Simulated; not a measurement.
# Cs4B2As4, HSE06: a self-consistent calculation at fixed positions

Program: an electronic-structure code (development build), plane waves with its own PAW datasets. The cell is a known structure type with other elements put in, at an estimated volume. It was generated, and needn't be a real material.

## Input

Lengths are in Å, energies in eV and positions fractional. Keys for the starting density, mixing and convergence are left out.

```yaml
crystal:
  lattice:
    - [0.0, 0.0, 6.324536]
    - [7.105252, -3.72921, 3.162268]
    - [7.105252, 3.72921, -3.162268]
  atoms:
    - { symbol: Cs, position: [0.3356, 0.0173, 0.6885] }
    - { symbol: Cs, position: [0.6644, 0.9827, 0.3115] }
    - { symbol: Cs, position: [0.1644, 0.6885, 0.0173] }
    - { symbol: Cs, position: [0.8356, 0.3115, 0.9827] }
    - { symbol: B, position: [0.25, 0.5, 0.5] }
    - { symbol: B, position: [0.75, 0.5, 0.5] }
    - { symbol: As, position: [0.3458, 0.7452, 0.4368] }
    - { symbol: As, position: [0.6542, 0.2548, 0.5632] }
    - { symbol: As, position: [0.1542, 0.4368, 0.7452] }
    - { symbol: As, position: [0.8458, 0.5632, 0.2548] }
kpoints:
  mp_grid: { grid: [2, 2, 2], shift: [0, 0, 0] }
magnetization:
  spin_polarized: false
scf:
  occupations: { method: fermi_dirac }
hamiltonian:
  pseudopotentials: { kind: paw }
  xc: hse06
basis:
  ecutwfc: 420
```

## Result

The hybrid ran on the mesh above. Its free energy and density were then corrected to a 4×3×3 mesh, by adding the change that a PBE run showed between the two meshes.

- Free energy: -42443.7687 eV per cell, -4244.3769 eV per atom (its zero depends on the PAW datasets)
- Valence electrons: 102
- k-points at the start of the run: 5
- Spin: not polarised

Electrons near each atom are the smooth valence density's integral over a sphere (radii in Å: Cs 1.40, B 1.15, As 1.40). The spheres may overlap, only waves up to 11 Å⁻¹ are summed, and the values aren't ionic charges.

| Atom | Electrons |
|---|---|
| Cs 1 | 6.70 |
| Cs 2 | 6.70 |
| Cs 3 | 6.70 |
| Cs 4 | 6.70 |
| B 5 | 2.37 |
| B 6 | 2.37 |
| As 7 | 13.92 |
| As 8 | 13.92 |
| As 9 | 13.92 |
| As 10 | 13.92 |

Long-wave Fourier components of the smooth valence density, as its integral over the cell times exp(-iG·r), in electrons:

| h k l | d, Å | Re | Im |
|---|---|---|---|
| 0 1 1 | 7.105 | 20.5 | 0.00 |
| 0 1 0 | 6.604 | -22.8 | 0.00 |
| 0 0 1 | 6.604 | -22.8 | 0.00 |
| 0 1 2 | 3.999 | -8.59 | 0.00 |
| 0 2 1 | 3.999 | -8.59 | 0.00 |
| 1 2 0 | 3.991 | 20.2 | 0.00 |
| 1 0 -2 | 3.991 | -20.2 | 0.00 |
| 1 1 1 | 3.991 | -20.2 | 0.00 |
| 1 -1 -1 | 3.991 | 20.2 | 0.00 |
| 0 1 -1 | 3.729 | -21.2 | 0.00 |
| 0 2 2 | 3.553 | -39.6 | 0.00 |
| 0 2 0 | 3.302 | -1.78 | 0.00 |
| 0 0 2 | 3.302 | -1.78 | 0.00 |
| 2 1 -1 | 3.162 | 52.3 | 0.00 |

This state isn't known to be the ground state.
